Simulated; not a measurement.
# Ba2B12, r2SCAN: a self-consistent calculation at fixed positions

Program: an electronic-structure code (development build), plane waves with its own PAW datasets. The cell is a slab in vacuum. It was generated, and needn't be a real material.

## Input

Lengths are in Å, energies in eV and positions fractional. Keys for the starting density, mixing and convergence are left out.

```yaml
crystal:
  lattice:
    - [4.189811, 0.0, 0.0]
    - [0.028131, -4.202103, 0.0]
    - [0.0, 0.0, 24.4506809]
  atoms:
    - { symbol: Ba, position: [0.00108, 0.008037, 0.34763858] }
    - { symbol: Ba, position: [0.008004, 0.988199, 0.51902184] }
    - { symbol: B, position: [0.221299, 0.493172, 0.43168771] }
    - { symbol: B, position: [0.221289, 0.490473, 0.60184764] }
    - { symbol: B, position: [0.497758, 0.48626, 0.38299341] }
    - { symbol: B, position: [0.504724, 0.477569, 0.55279395] }
    - { symbol: B, position: [0.790928, 0.488041, 0.43296306] }
    - { symbol: B, position: [0.80313, 0.486175, 0.6039388] }
    - { symbol: B, position: [0.515039, 0.500974, 0.48387271] }
    - { symbol: B, position: [0.518033, 0.484795, 0.65236142] }
    - { symbol: B, position: [0.50978, 0.208185, 0.43078807] }
    - { symbol: B, position: [0.521852, 0.207491, 0.6029592] }
    - { symbol: B, position: [0.502872, 0.795745, 0.43304534] }
    - { symbol: B, position: [0.527756, 0.787632, 0.60225361] }
kpoints:
  mp_grid: { grid: [4, 4, 1], shift: [0.0, 0.0, 0.0] }
magnetization:
  spin_polarized: false
scf:
  occupations: { method: fermi_dirac }
  lower_state_search: "off"
hamiltonian:
  pseudopotentials: { kind: paw }
  xc: r2scan
efield:
  axis: 3
  dipole_correction: true
basis:
  ecutwfc: 500
```

## Result

- Free energy: -13808.1636 eV per cell, -986.2974 eV per atom (its zero depends on the PAW datasets)
- Energy extrapolated to zero smearing: -13808.1432 eV per cell
- Valence electrons: 56
- k-points at the start of the run: 10
- Spin: not polarised

Electrons near each atom are the smooth valence density's integral over a sphere (radii in Å: Ba 1.40, B 1.15). The spheres may overlap, only waves up to 11 Å⁻¹ are summed, and the values aren't ionic charges.

| Atom | Electrons |
|---|---|
| Ba 1 | 7.39 |
| Ba 2 | 7.47 |
| B 3 | 3.62 |
| B 4 | 3.51 |
| B 5 | 3.44 |
| B 6 | 3.67 |
| B 7 | 3.62 |
| B 8 | 3.63 |
| B 9 | 3.55 |
| B 10 | 3.11 |
| B 11 | 3.73 |
| B 12 | 3.70 |
| B 13 | 3.52 |
| B 14 | 3.42 |

Long-wave Fourier components of the smooth valence density, as its integral over the cell times exp(-iG·r), in electrons:

| h k l | d, Å | Re | Im |
|---|---|---|---|
| 0 0 1 | 24.451 | -45.4 | -3.48 |
| 0 0 2 | 12.225 | 21.1 | 3.14 |
| 0 0 3 | 8.150 | 1.23 | 0.39 |
| 0 0 4 | 6.113 | -10.8 | -2.95 |
| 0 0 5 | 4.890 | 8.35 | 1.68 |
| 0 1 0 | 4.202 | -3.32 | -1.06 |
| 1 0 0 | 4.190 | -3.46 | 0.80 |
| 0 1 1 | 4.141 | 3.11 | -3.98 |
| 0 1 -1 | 4.141 | 3.38 | 5.41 |
| 1 0 1 | 4.130 | 2.90 | -5.15 |
| 1 0 -1 | 4.130 | 3.87 | 3.93 |
| 0 0 6 | 4.075 | -2.05 | 2.02 |
| 0 1 2 | 3.974 | -2.25 | 4.74 |
| 0 1 -2 | 3.974 | -2.53 | -4.59 |

This state isn't known to be the ground state.
